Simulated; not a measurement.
# Ir15P8, a composed functional: a self-consistent calculation at fixed positions

Program: an electronic-structure code (development build), plane waves with its own PAW datasets. The cell is a crystal's, with a point defect. It was generated, and needn't be a real material.

## Input

Lengths are in Å, energies in eV and positions fractional. Keys for the starting density, mixing and convergence are left out.

```yaml
crystal:
  lattice:
    - [-5.591973, 2.605938, 2.758725]
    - [2.64291, -2.857224, 5.462583]
    - [5.693116, 5.650023, -0.23586]
  atoms:
    - { symbol: Ir, position: [0.132918, 0.172095, 0.297762] }
    - { symbol: Ir, position: [0.114121, 0.193061, 0.772604] }
    - { symbol: Ir, position: [0.127858, 0.691919, 0.042389] }
    - { symbol: Ir, position: [0.101791, 0.685003, 0.506727] }
    - { symbol: Ir, position: [0.616411, 0.94161, 0.410098] }
    - { symbol: Ir, position: [0.617251, 0.929693, 0.912893] }
    - { symbol: Ir, position: [0.618146, 0.433885, 0.671091] }
    - { symbol: Ir, position: [0.607337, 0.429532, 0.155855] }
    - { symbol: Ir, position: [0.381875, 0.563479, 0.35195] }
    - { symbol: Ir, position: [0.376927, 0.079225, 0.105122] }
    - { symbol: Ir, position: [0.3763, 0.072941, 0.583491] }
    - { symbol: Ir, position: [0.898996, 0.319767, 0.478772] }
    - { symbol: Ir, position: [0.882488, 0.317848, 0.976167] }
    - { symbol: Ir, position: [0.880499, 0.822337, 0.21727] }
    - { symbol: Ir, position: [0.86266, 0.78349, 0.715317] }
    - { symbol: P, position: [0.987996, 0.975877, 0.99382] }
    - { symbol: P, position: [0.015641, 0.999299, 0.522872] }
    - { symbol: P, position: [0.974269, 0.492937, 0.746904] }
    - { symbol: P, position: [0.023485, 0.525941, 0.258731] }
    - { symbol: P, position: [0.498034, 0.768856, 0.123568] }
    - { symbol: P, position: [0.49627, 0.753565, 0.622296] }
    - { symbol: P, position: [0.521358, 0.229558, 0.394856] }
    - { symbol: P, position: [0.516233, 0.249076, 0.891812] }
kpoints:
  mp_grid: { grid: [3, 3, 3], shift: [0.0, 0.5, 0.0] }
magnetization:
  spin_polarized: false
scf:
  occupations: { method: fermi_dirac, width: 0.0148 }
  lower_state_search: "off"
hamiltonian:
  pseudopotentials: { kind: paw }
  xc:
    exchange: { pbe: { weight: 1.0, kappa: 0.702, mu: 0.2634 } }
    correlation: pbe
basis:
  ecutwfc: 420
```

## Result

- Free energy: -186043.6438 eV per cell, -8088.8541 eV per atom (its zero depends on the PAW datasets)
- Energy extrapolated to zero smearing: -186043.6396 eV per cell
- Valence electrons: 295
- k-points at the start of the run: 14
- Spin: not polarised

Electrons near each atom are the smooth valence density's integral over a sphere (radii in Å: Ir 1.40, P 1.39). The spheres may overlap, only waves up to 11 Å⁻¹ are summed, and the values aren't ionic charges.

| Atom | Electrons |
|---|---|
| Ir 1 | 16.33 |
| Ir 2 | 16.33 |
| Ir 3 | 16.43 |
| Ir 4 | 16.60 |
| Ir 5 | 16.53 |
| Ir 6 | 16.33 |
| Ir 7 | 16.45 |
| Ir 8 | 16.25 |
| Ir 9 | 16.38 |
| Ir 10 | 16.43 |
| Ir 11 | 16.55 |
| Ir 12 | 16.44 |
| Ir 13 | 16.30 |
| Ir 14 | 16.45 |
| Ir 15 | 16.51 |
| P 16 | 5.73 |
| P 17 | 6.00 |
| P 18 | 5.94 |
| P 19 | 6.17 |
| P 20 | 5.55 |
| P 21 | 5.63 |
| P 22 | 6.16 |
| P 23 | 5.64 |

Long-wave Fourier components of the smooth valence density, as its integral over the cell times exp(-iG·r), in electrons:

| h k l | d, Å | Re | Im |
|---|---|---|---|
| 0 0 1 | 7.541 | -12.5 | -15.5 |
| 0 1 0 | 6.588 | 12.3 | -6.24 |
| 1 0 0 | 6.278 | 10.0 | 9.00 |
| 1 0 -1 | 5.910 | 17.3 | 0.19 |
| 0 1 -1 | 5.236 | -1.19 | -5.69 |
| 1 -1 0 | 5.026 | -3.63 | -16.6 |
| 0 1 1 | 4.726 | 12.2 | 2.90 |
| 1 -1 -1 | 4.614 | -10.3 | -4.19 |
| 1 1 -1 | 4.212 | -11.7 | 12.2 |
| 1 1 0 | 4.180 | -17.3 | -3.59 |
| 1 0 1 | 4.178 | -12.3 | 15.5 |
| 1 0 -2 | 3.862 | 3.24 | -12.6 |
| 1 -1 1 | 3.853 | 2.75 | -7.03 |
| 0 0 2 | 3.771 | 8.24 | -10.7 |

This state isn't known to be the ground state.
